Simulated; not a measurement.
# Rb4Ag2H8Ta2, r2SCAN: a self-consistent calculation at fixed positions

Program: an electronic-structure code (development build), plane waves with its own PAW datasets. The cell is a known structure type with other elements put in, then strained and with its atoms displaced. It was generated, and needn't be a real material.

## Input

Lengths are in Å, energies in eV and positions fractional. Keys for the starting density, mixing and convergence are left out.

```yaml
crystal:
  lattice:
    - [-5.343736, -0.08446, -0.250524]
    - [3.166351, 0.187336, 10.332733]
    - [2.768062, 6.159788, 0.208991]
  atoms:
    - { symbol: Rb, position: [0.570608, 0.119521, 0.747434] }
    - { symbol: Rb, position: [0.192458, 0.399693, 0.752559] }
    - { symbol: Rb, position: [0.442902, 0.890353, 0.255015] }
    - { symbol: Rb, position: [0.813459, 0.608221, 0.26005] }
    - { symbol: Ag, position: [0.880172, 0.73933, 0.751233] }
    - { symbol: Ag, position: [0.111322, 0.248206, 0.236425] }
    - { symbol: H, position: [0.267806, 0.139024, 0.036095] }
    - { symbol: H, position: [0.885794, 0.141733, 0.448111] }
    - { symbol: H, position: [0.557579, 0.360485, 0.44396] }
    - { symbol: H, position: [0.807056, 0.365849, 0.056976] }
    - { symbol: H, position: [0.731798, 0.867293, 0.945187] }
    - { symbol: H, position: [0.128794, 0.867605, 0.547323] }
    - { symbol: H, position: [0.450232, 0.636511, 0.558636] }
    - { symbol: H, position: [0.223376, 0.639379, 0.96081] }
    - { symbol: Ta, position: [0.380178, 0.75909, 0.750915] }
    - { symbol: Ta, position: [0.614496, 0.253463, 0.250115] }
kpoints:
  mp_grid: { grid: [4, 2, 3], shift: [0.0, 0.5, 0.5] }
magnetization:
  spin_polarized: false
scf:
  occupations: { method: gaussian, width: 0.0455 }
  lower_state_search: "off"
hamiltonian:
  pseudopotentials: { kind: paw }
  xc: r2scan
basis:
  ecutwfc: 500
```

## Result

- Free energy: -48330.0280 eV per cell, -3020.6268 eV per atom (its zero depends on the PAW datasets)
- Energy extrapolated to zero smearing: -48330.0243 eV per cell
- Valence electrons: 108
- k-points at the start of the run: 12
- Spin: not polarised

Electrons near each atom are the smooth valence density's integral over a sphere (radii in Å: Rb 1.40, Ag 1.40, H 0.66, Ta 1.40). The spheres may overlap, only waves up to 11 Å⁻¹ are summed, and the values aren't ionic charges.

| Atom | Electrons |
|---|---|
| Rb 1 | 7.47 |
| Rb 2 | 7.47 |
| Rb 3 | 7.47 |
| Rb 4 | 7.47 |
| Ag 5 | 18.17 |
| Ag 6 | 18.18 |
| H 7 | 0.63 |
| H 8 | 0.61 |
| H 9 | 0.62 |
| H 10 | 0.62 |
| H 11 | 0.65 |
| H 12 | 0.62 |
| H 13 | 0.60 |
| H 14 | 0.62 |
| Ta 15 | 11.12 |
| Ta 16 | 11.11 |

Long-wave Fourier components of the smooth valence density, as its integral over the cell times exp(-iG·r), in electrons:

| h k l | d, Å | Re | Im |
|---|---|---|---|
| 0 1 0 | 10.171 | -1.23 | -0.17 |
| 0 0 1 | 6.114 | 1.11 | 0.07 |
| 0 1 1 | 5.300 | -38.1 | -2.39 |
| 0 1 -1 | 5.181 | 37.9 | -0.72 |
| 0 2 0 | 5.085 | -48.4 | -1.22 |
| 1 -1 -1 | 4.907 | -1.20 | 2.68 |
| 1 -1 0 | 4.780 | -0.98 | -0.75 |
| 1 0 -1 | 4.691 | 2.84 | -0.92 |
| 1 0 0 | 4.621 | 2.76 | 0.72 |
| 1 -2 -1 | 4.190 | -20.9 | 2.33 |
| 1 -2 0 | 4.082 | -23.0 | 1.95 |
| 0 2 1 | 3.960 | -0.08 | 0.25 |
| 0 2 -1 | 3.861 | -2.90 | 0.22 |
| 1 1 -1 | 3.816 | 20.3 | 0.26 |

This state isn't known to be the ground state.
